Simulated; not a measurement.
# Pd6Ge2La2, HSE06: a self-consistent calculation at fixed positions

Program: an electronic-structure code (development build), plane waves with its own PAW datasets. The cell is a known structure type with other elements put in, at an estimated volume. It was generated, and needn't be a real material.

## Input

Lengths are in Å, energies in eV and positions fractional. Keys for the starting density, mixing and convergence are left out.

```yaml
crystal:
  lattice:
    - [6.102351, 0.0, 0.0]
    - [0.0, 6.102351, 0.0]
    - [0.0, 0.0, 5.343995]
  atoms:
    - { symbol: Pd, position: [0.0, 0.5, 0.5] }
    - { symbol: Pd, position: [0.0, 0.0, 0.5] }
    - { symbol: Pd, position: [0.5, 0.0, 0.5] }
    - { symbol: Pd, position: [0.5, 0.5, 0.5] }
    - { symbol: Pd, position: [0.25, 0.25, 0.82128] }
    - { symbol: Pd, position: [0.75, 0.75, 0.17872] }
    - { symbol: Ge, position: [0.25, 0.25, 0.2683] }
    - { symbol: Ge, position: [0.75, 0.75, 0.7317] }
    - { symbol: La, position: [0.25, 0.75, 0.0] }
    - { symbol: La, position: [0.75, 0.25, 0.0] }
kpoints:
  mp_grid: { grid: [2, 2, 2], shift: [0, 0, 0] }
magnetization:
  spin_polarized: false
scf:
  occupations: { method: fermi_dirac, width: 0.066 }
hamiltonian:
  pseudopotentials: { kind: paw }
  xc: hse06
basis:
  ecutwfc: 420
```

## Result

The hybrid ran on the mesh above. Its free energy and density were then corrected to a 3×3×4 mesh, by adding the change that a PBE run showed between the two meshes.

- Free energy: -62961.4543 eV per cell, -6296.1454 eV per atom (its zero depends on the PAW datasets)
- Valence electrons: 158
- k-points at the start of the run: 6
- Spin: not polarised

Electrons near each atom are the smooth valence density's integral over a sphere (radii in Å: Pd 1.40, Ge 1.40, La 1.40). The spheres may overlap, only waves up to 11 Å⁻¹ are summed, and the values aren't ionic charges.

| Atom | Electrons |
|---|---|
| Pd 1 | 17.38 |
| Pd 2 | 17.38 |
| Pd 3 | 17.38 |
| Pd 4 | 17.38 |
| Pd 5 | 17.49 |
| Pd 6 | 17.49 |
| Ge 7 | 13.32 |
| Ge 8 | 13.32 |
| La 9 | 8.00 |
| La 10 | 8.00 |

Long-wave Fourier components of the smooth valence density, as its integral over the cell times exp(-iG·r), in electrons:

| h k l | d, Å | Re | Im |
|---|---|---|---|
| 0 0 1 | 5.344 | -36.5 | 0.00 |
| 1 1 0 | 4.315 | -39.2 | 0.00 |
| 1 -1 0 | 4.315 | 39.2 | 0.00 |
| 0 1 1 | 4.020 | 3.12 | 0.00 |
| 0 1 -1 | 4.020 | -3.12 | 0.00 |
| 1 0 1 | 4.020 | 3.12 | 0.00 |
| 1 0 -1 | 4.020 | -3.12 | 0.00 |
| 1 1 1 | 3.357 | 0.48 | 0.00 |
| 1 1 -1 | 3.357 | 0.48 | 0.00 |
| 1 -1 1 | 3.357 | -0.48 | 0.00 |
| 1 -1 -1 | 3.357 | -0.48 | 0.00 |
| 0 2 0 | 3.051 | -3.91 | 0.00 |
| 2 0 0 | 3.051 | -3.91 | 0.00 |
| 0 0 2 | 2.672 | 18.0 | 0.00 |

This state isn't known to be the ground state.
